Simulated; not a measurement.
# O16Ca4Ge4Li7, PBE: a self-consistent calculation at fixed positions

Program: an electronic-structure code (development build), plane waves with its own PAW datasets. The cell is a crystal's, with a point defect. It was generated, and needn't be a real material.

## Input

Lengths are in Å, energies in eV and positions fractional. Keys for the starting density, mixing and convergence are left out.

```yaml
crystal:
  lattice:
    - [-0.004163, 5.108242, 6.551534]
    - [7.668121, -2.554531, 3.271219]
    - [2.56222, 2.559637, -3.281689]
  atoms:
    - { symbol: O, position: [0.168733, 0.087683, 0.111424] }
    - { symbol: O, position: [0.160527, 0.587062, 0.625565] }
    - { symbol: O, position: [0.671965, 0.341528, 0.381281] }
    - { symbol: O, position: [0.694504, 0.830962, 0.90378] }
    - { symbol: O, position: [0.324779, 0.376373, 0.301696] }
    - { symbol: O, position: [0.314088, 0.852865, 0.807176] }
    - { symbol: O, position: [0.822178, 0.109546, 0.028639] }
    - { symbol: O, position: [0.832201, 0.616524, 0.530838] }
    - { symbol: O, position: [0.46832, 0.252716, 0.888369] }
    - { symbol: O, position: [0.46814, 0.743357, 0.399813] }
    - { symbol: O, position: [0.96033, 0.497022, 0.153666] }
    - { symbol: O, position: [0.955228, 0.980003, 0.652246] }
    - { symbol: O, position: [0.019955, 0.317721, 0.673002] }
    - { symbol: O, position: [0.026893, 0.830127, 0.186241] }
    - { symbol: O, position: [0.523885, 0.063963, 0.406016] }
    - { symbol: O, position: [0.515264, 0.570532, 0.930099] }
    - { symbol: Ca, position: [0.269886, 0.135702, 0.60266] }
    - { symbol: Ca, position: [0.237608, 0.623971, 0.114058] }
    - { symbol: Ca, position: [0.738157, 0.370736, 0.879636] }
    - { symbol: Ca, position: [0.762947, 0.87106, 0.393984] }
    - { symbol: Ge, position: [0.002744, 0.994541, 0.00475] }
    - { symbol: Ge, position: [0.992457, 0.509477, 0.503507] }
    - { symbol: Ge, position: [0.501297, 0.235674, 0.233533] }
    - { symbol: Ge, position: [0.494098, 0.765535, 0.741182] }
    - { symbol: Li, position: [0.377384, 0.413983, 0.700625] }
    - { symbol: Li, position: [0.376553, 0.944259, 0.193257] }
    - { symbol: Li, position: [0.884148, 0.197581, 0.44399] }
    - { symbol: Li, position: [0.858411, 0.687806, 0.953996] }
    - { symbol: Li, position: [0.125727, 0.307743, 0.055938] }
    - { symbol: Li, position: [0.134826, 0.792123, 0.567921] }
    - { symbol: Li, position: [0.607578, 0.552707, 0.304629] }
kpoints:
  mp_grid: { grid: [3, 2, 4], shift: [0.0, 0.0, 0.5] }
magnetization:
  spin_polarized: false
scf:
  occupations: { method: fermi_dirac }
  lower_state_search: "off"
hamiltonian:
  pseudopotentials: { kind: paw }
  xc: pbe
basis:
  ecutwfc: 420
```

## Result

- Free energy: -34982.1722 eV per cell, -1128.4572 eV per atom (its zero depends on the PAW datasets)
- Energy extrapolated to zero smearing: -34982.0325 eV per cell
- Valence electrons: 213
- k-points at the start of the run: 12
- Spin: not polarised

Electrons near each atom are the smooth valence density's integral over a sphere (radii in Å: O 0.95, Ca 1.40, Ge 1.40, Li 1.40). The spheres may overlap, only waves up to 11 Å⁻¹ are summed, and the values aren't ionic charges.

| Atom | Electrons |
|---|---|
| O 1 | 5.83 |
| O 2 | 5.90 |
| O 3 | 5.73 |
| O 4 | 5.66 |
| O 5 | 5.70 |
| O 6 | 5.81 |
| O 7 | 5.69 |
| O 8 | 5.95 |
| O 9 | 5.90 |
| O 10 | 5.83 |
| O 11 | 5.82 |
| O 12 | 5.79 |
| O 13 | 5.75 |
| O 14 | 5.90 |
| O 15 | 5.83 |
| O 16 | 5.70 |
| Ca 17 | 8.49 |
| Ca 18 | 8.53 |
| Ca 19 | 8.52 |
| Ca 20 | 8.62 |
| Ge 21 | 16.13 |
| Ge 22 | 16.44 |
| Ge 23 | 15.36 |
| Ge 24 | 15.10 |
| Li 25 | 4.29 |
| Li 26 | 3.77 |
| Li 27 | 3.54 |
| Li 28 | 4.12 |
| Li 29 | 3.76 |
| Li 30 | 4.30 |
| Li 31 | 3.98 |

Long-wave Fourier components of the smooth valence density, as its integral over the cell times exp(-iG·r), in electrons:

| h k l | d, Å | Re | Im |
|---|---|---|---|
| 0 1 0 | 8.632 | -1.52 | 2.78 |
| 1 0 0 | 8.057 | 2.57 | -1.18 |
| 1 1 0 | 6.313 | -0.42 | 2.66 |
| 1 -1 0 | 5.542 | 0.74 | -4.81 |
| 0 0 1 | 4.765 | -0.11 | -2.95 |
| 1 0 -1 | 4.555 | -1.98 | -2.53 |
| 0 1 1 | 4.324 | 0.34 | -3.89 |
| 0 2 0 | 4.316 | -3.08 | 3.03 |
| 1 -1 -1 | 4.037 | 38.2 | -0.19 |
| 0 1 -1 | 4.034 | 30.0 | -3.08 |
| 2 0 0 | 4.029 | 30.6 | 7.66 |
| 1 2 0 | 4.029 | 31.6 | -1.01 |
| 1 1 -1 | 4.020 | 4.78 | -2.21 |
| 2 1 0 | 3.847 | 0.17 | 3.09 |

This state isn't known to be the ground state.
